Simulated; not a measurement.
# Mo2Ta2N2, HSE06: a self-consistent calculation at fixed positions

Program: an electronic-structure code (development build), plane waves with its own PAW datasets. The cell is strained, with displaced atoms. It was generated, and needn't be a real material.

## Input

Lengths are in Å, energies in eV and positions fractional. Keys for the starting density, mixing and convergence are left out.

```yaml
crystal:
  lattice:
    - [3.234032, -0.048514, -0.060749]
    - [-0.048514, 3.057579, 0.010005]
    - [-0.153796, 0.025328, 7.737754]
  atoms:
    - { symbol: Mo, position: [0.04277, 0.518994, 0.897977] }
    - { symbol: Mo, position: [0.549755, 0.042126, 0.122097] }
    - { symbol: Ta, position: [0.015953, 0.552812, 0.312694] }
    - { symbol: Ta, position: [0.52506, 0.100356, 0.63462] }
    - { symbol: "N", position: [0.060055, 0.512183, 0.621916] }
    - { symbol: "N", position: [0.466765, 0.054689, 0.371395] }
kpoints:
  mp_grid: { grid: [3, 4, 1], shift: [0, 0, 0] }
magnetization:
  spin_polarized: false
scf:
  occupations: { method: fermi_dirac }
hamiltonian:
  pseudopotentials: { kind: paw }
  xc: hse06
basis:
  ecutwfc: 420
```

## Result

The hybrid ran on the mesh above. Its free energy and density were then corrected to a 6×6×3 mesh, by adding the change that a PBE run showed between the two meshes.

- Free energy: -30551.7154 eV per cell, -5091.9526 eV per atom (its zero depends on the PAW datasets)
- Valence electrons: 64
- k-points at the start of the run: 7
- Spin: not polarised

Electrons near each atom are the smooth valence density's integral over a sphere (radii in Å: Mo 1.40, Ta 1.40, N 1.02). The spheres may overlap, only waves up to 11 Å⁻¹ are summed, and the values aren't ionic charges.

| Atom | Electrons |
|---|---|
| Mo 1 | 12.67 |
| Mo 2 | 13.26 |
| Ta 3 | 11.60 |
| Ta 4 | 11.58 |
| N 5 | 5.13 |
| N 6 | 5.25 |

Long-wave Fourier components of the smooth valence density, as its integral over the cell times exp(-iG·r), in electrons:

| h k l | d, Å | Re | Im |
|---|---|---|---|
| 0 0 1 | 7.733 | 0.68 | -3.38 |
| 0 0 2 | 3.867 | -3.89 | -2.83 |
| 1 0 0 | 3.231 | -0.05 | -1.31 |
| 0 1 0 | 3.057 | -1.30 | -3.85 |
| 1 0 -1 | 3.023 | 0.59 | -2.11 |
| 1 0 1 | 2.941 | 4.22 | 4.29 |
| 0 1 1 | 2.848 | 0.28 | -3.00 |
| 0 1 -1 | 2.837 | -3.32 | 6.08 |
| 0 0 3 | 2.578 | 6.64 | 6.58 |
| 1 0 -2 | 2.528 | -5.57 | -15.1 |
| 1 0 2 | 2.434 | 2.79 | 13.8 |
| 0 1 2 | 2.405 | -3.92 | -13.4 |
| 0 1 -2 | 2.391 | 5.99 | 12.1 |
| 1 -1 0 | 2.255 | -23.1 | -2.54 |

This state isn't known to be the ground state.
